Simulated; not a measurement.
# BrCl4Tl2, PBE: a self-consistent calculation at fixed positions

Program: an electronic-structure code (development build), plane waves with its own PAW datasets. The cell is disordered. It was generated, and needn't be a real material.

## Input

Lengths are in Å, energies in eV and positions fractional. Keys for the starting density, mixing and convergence are left out.

```yaml
crystal:
  lattice:
    - [6.448842, 0.283816, 1.205513]
    - [0.427076, 5.781713, -0.618453]
    - [-0.309995, -0.336807, 6.70693]
  atoms:
    - { symbol: Br, position: [0.198027, 0.635933, 0.739896] }
    - { symbol: Cl, position: [0.585607, 0.785021, 0.958964] }
    - { symbol: Cl, position: [0.043787, 0.883999, 0.238962] }
    - { symbol: Cl, position: [0.433791, 0.106104, 0.669935] }
    - { symbol: Cl, position: [0.793639, 0.586879, 0.502074] }
    - { symbol: Tl, position: [0.863009, 0.250808, 0.934937] }
    - { symbol: Tl, position: [0.320725, 0.351058, 0.221435] }
kpoints:
  mp_grid: { grid: [3, 3, 3], shift: [0.5, 0.5, 0.5] }
magnetization:
  spin_polarized: false
scf:
  occupations: { method: fermi_dirac, width: 0.0105 }
  lower_state_search: "off"
hamiltonian:
  pseudopotentials: { kind: paw }
  xc: pbe
basis:
  ecutwfc: 420
```

## Result

- Free energy: -29990.2108 eV per cell, -4284.3158 eV per atom (its zero depends on the PAW datasets)
- Energy extrapolated to zero smearing: -29990.2076 eV per cell
- Valence electrons: 61
- k-points at the start of the run: 14
- Spin: not polarised

Electrons near each atom are the smooth valence density's integral over a sphere (radii in Å: Br 1.40, Cl 1.28, Tl 1.40). The spheres may overlap, only waves up to 11 Å⁻¹ are summed, and the values aren't ionic charges.

| Atom | Electrons |
|---|---|
| Br 1 | 5.75 |
| Cl 2 | 5.99 |
| Cl 3 | 6.01 |
| Cl 4 | 5.97 |
| Cl 5 | 5.95 |
| Tl 6 | 11.05 |
| Tl 7 | 11.05 |

Long-wave Fourier components of the smooth valence density, as its integral over the cell times exp(-iG·r), in electrons:

| h k l | d, Å | Re | Im |
|---|---|---|---|
| 0 0 1 | 6.559 | 8.90 | 0.20 |
| 1 0 0 | 6.459 | 0.99 | -2.16 |
| 0 1 0 | 5.715 | -4.55 | -5.74 |
| 1 0 1 | 5.002 | -5.55 | 1.46 |
| 0 1 -1 | 4.737 | 5.35 | -8.61 |
| 1 1 0 | 4.559 | -2.72 | 2.46 |
| 1 0 -1 | 4.285 | 8.66 | 5.96 |
| 1 -1 0 | 4.047 | 1.12 | 0.62 |
| 0 1 1 | 3.979 | 0.67 | -3.56 |
| 1 -1 1 | 3.841 | -6.23 | -2.89 |
| 1 1 -1 | 3.798 | -0.29 | -3.99 |
| 1 1 1 | 3.691 | 15.3 | -4.69 |
| 0 0 2 | 3.279 | -3.64 | 0.48 |
| 2 0 0 | 3.230 | -3.97 | 10.6 |

This state isn't known to be the ground state.
